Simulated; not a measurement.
# Cd2Re2O8, r2SCAN +U: a self-consistent calculation at fixed positions

Program: an electronic-structure code (development build), plane waves with its own PAW datasets. The cell is a known structure type with other elements put in, at an estimated volume. It was generated, and needn't be a real material.

## Input

Lengths are in Å, energies in eV and positions fractional. Keys for the starting density, mixing and convergence are left out.

```yaml
crystal:
  lattice:
    - [4.921627, 0.0, 0.0]
    - [0.0, 5.957737, 0.0]
    - [-0.083998, 0.0, 5.174732]
  atoms:
    - { symbol: Cd, position: [0.5, 0.675, 0.25] }
    - { symbol: Cd, position: [0.5, 0.325, 0.75] }
    - { symbol: Re, position: [0.0, 0.1818, 0.25], spin: 2.0 }
    - { symbol: Re, position: [0.0, 0.8182, 0.75], spin: 2.0 }
    - { symbol: O, position: [0.22, 0.106, 0.935] }
    - { symbol: O, position: [0.78, 0.106, 0.565] }
    - { symbol: O, position: [0.78, 0.894, 0.065] }
    - { symbol: O, position: [0.22, 0.894, 0.435] }
    - { symbol: O, position: [0.255, 0.377, 0.401] }
    - { symbol: O, position: [0.745, 0.377, 0.099] }
    - { symbol: O, position: [0.745, 0.623, 0.599] }
    - { symbol: O, position: [0.255, 0.623, 0.901] }
kpoints:
  mp_grid: { grid: [4, 3, 4], shift: [0.5, 0.0, 0.0] }
magnetization:
  spin_polarized: true
scf:
  occupations: { method: fermi_dirac }
hamiltonian:
  pseudopotentials: { kind: paw }
  xc: r2scan
  hubbard:
    sites: [{ species: Re, l: d, u_eff: 1.6 }]
    projectors: all-electron-ortho-atomic
basis:
  ecutwfc: 500
```

## Result

- Free energy: -42839.1025 eV per cell, -3569.9252 eV per atom (its zero depends on the PAW datasets)
- Energy extrapolated to zero smearing: -42839.0335 eV per cell
- Valence electrons: 118
- k-points at the start of the run: 16
- Spin: collinear
- Total spin moment of the cell: about 2.0 μB

Electrons near each atom are the smooth valence density's integral over a sphere (radii in Å: Cd 1.40, Re 1.40, O 0.95). The spheres may overlap, only waves up to 11 Å⁻¹ are summed, and the values aren't ionic charges. The spin moments are the program's own, from other spheres that don't overlap.

| Atom | Electrons | Spin moment, μB |
|---|---|---|
| Cd 1 | 18.87 | -0.01 |
| Cd 2 | 18.87 | -0.01 |
| Re 3 | 13.90 | 0.56 |
| Re 4 | 13.90 | 0.56 |
| O 5 | 5.68 | -0.03 |
| O 6 | 5.68 | -0.03 |
| O 7 | 5.68 | -0.03 |
| O 8 | 5.68 | -0.03 |
| O 9 | 5.71 | -0.01 |
| O 10 | 5.71 | -0.01 |
| O 11 | 5.71 | -0.01 |
| O 12 | 5.71 | -0.01 |

Long-wave Fourier components of the smooth valence density, as its integral over the cell times exp(-iG·r), in electrons:

| h k l | d, Å | Re | Im |
|---|---|---|---|
| 0 1 0 | 5.958 | -4.20 | 0.00 |
| 1 0 0 | 4.921 | -7.52 | 0.00 |
| 0 1 1 | 3.907 | 6.28 | 0.00 |
| 0 1 -1 | 3.907 | -6.28 | 0.00 |
| 1 1 0 | 3.794 | 25.3 | 0.00 |
| 1 -1 0 | 3.794 | 25.3 | 0.00 |
| 1 1 -1 | 3.078 | 38.2 | 0.00 |
| 1 -1 -1 | 3.078 | -38.2 | 0.00 |
| 1 1 1 | 3.042 | -37.5 | 0.00 |
| 1 -1 1 | 3.042 | 37.5 | 0.00 |
| 0 2 0 | 2.979 | -21.5 | 0.00 |
| 0 0 2 | 2.587 | -21.5 | 0.00 |
| 0 2 1 | 2.582 | -14.2 | 0.00 |
| 0 2 -1 | 2.582 | 14.2 | 0.00 |

This state isn't known to be the ground state.
